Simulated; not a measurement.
# Ce2Si2Na2, PBE: a self-consistent calculation at fixed positions

Program: an electronic-structure code (development build), plane waves with its own PAW datasets. The cell is a known structure type with other elements put in, then strained and with its atoms displaced. It was generated, and needn't be a real material.

## Input

Lengths are in Å, energies in eV and positions fractional. Keys for the starting density, mixing and convergence are left out.

```yaml
crystal:
  lattice:
    - [4.440102, 0.043013, -0.016434]
    - [0.043013, 4.401954, -0.006197]
    - [-0.027435, -0.010345, 7.223222]
  atoms:
    - { symbol: Ce, position: [0.24813, 0.245842, 0.681086] }
    - { symbol: Ce, position: [0.728586, 0.754879, 0.316484] }
    - { symbol: Si, position: [0.254294, 0.250513, 0.177553] }
    - { symbol: Si, position: [0.745499, 0.751127, 0.818558] }
    - { symbol: Na, position: [0.743342, 0.246535, 0.002086] }
    - { symbol: Na, position: [0.249319, 0.757079, 0.000697] }
kpoints:
  mp_grid: { grid: [4, 4, 3], shift: [0.5, 0.5, 0.0] }
magnetization:
  spin_polarized: false
scf:
  occupations: { method: fermi_dirac }
  lower_state_search: "off"
hamiltonian:
  pseudopotentials: { kind: paw }
  xc: pbe
basis:
  ecutwfc: 420
```

## Result

- Free energy: -17393.8438 eV per cell, -2898.9740 eV per atom (its zero depends on the PAW datasets)
- Energy extrapolated to zero smearing: -17393.5740 eV per cell
- Valence electrons: 50
- k-points at the start of the run: 24
- Spin: not polarised

Electrons near each atom are the smooth valence density's integral over a sphere (radii in Å: Ce 1.40, Si 1.40, Na 1.40). The spheres may overlap, only waves up to 11 Å⁻¹ are summed, and the values aren't ionic charges.

| Atom | Electrons |
|---|---|
| Ce 1 | 9.25 |
| Ce 2 | 9.25 |
| Si 3 | 3.26 |
| Si 4 | 3.24 |
| Na 5 | 8.84 |
| Na 6 | 8.84 |

Long-wave Fourier components of the smooth valence density, as its integral over the cell times exp(-iG·r), in electrons:

| h k l | d, Å | Re | Im |
|---|---|---|---|
| 0 0 1 | 7.223 | 11.5 | -0.17 |
| 1 0 0 | 4.439 | -1.34 | -0.08 |
| 0 1 0 | 4.401 | 0.93 | -0.01 |
| 1 0 -1 | 3.795 | -8.02 | -0.80 |
| 1 0 1 | 3.770 | 7.96 | 0.91 |
| 0 1 -1 | 3.763 | -7.54 | 0.05 |
| 0 1 1 | 3.754 | 8.19 | 0.03 |
| 0 0 2 | 3.611 | 3.96 | -0.43 |
| 1 1 0 | 3.156 | 1.27 | -0.52 |
| 1 -1 0 | 3.096 | -1.68 | 0.26 |
| 1 1 -1 | 2.900 | 16.0 | 0.51 |
| 1 1 1 | 2.885 | 15.5 | 0.29 |
| 1 -1 -1 | 2.849 | -16.2 | -0.83 |
| 1 -1 1 | 2.842 | -15.0 | -0.55 |

This state isn't known to be the ground state.
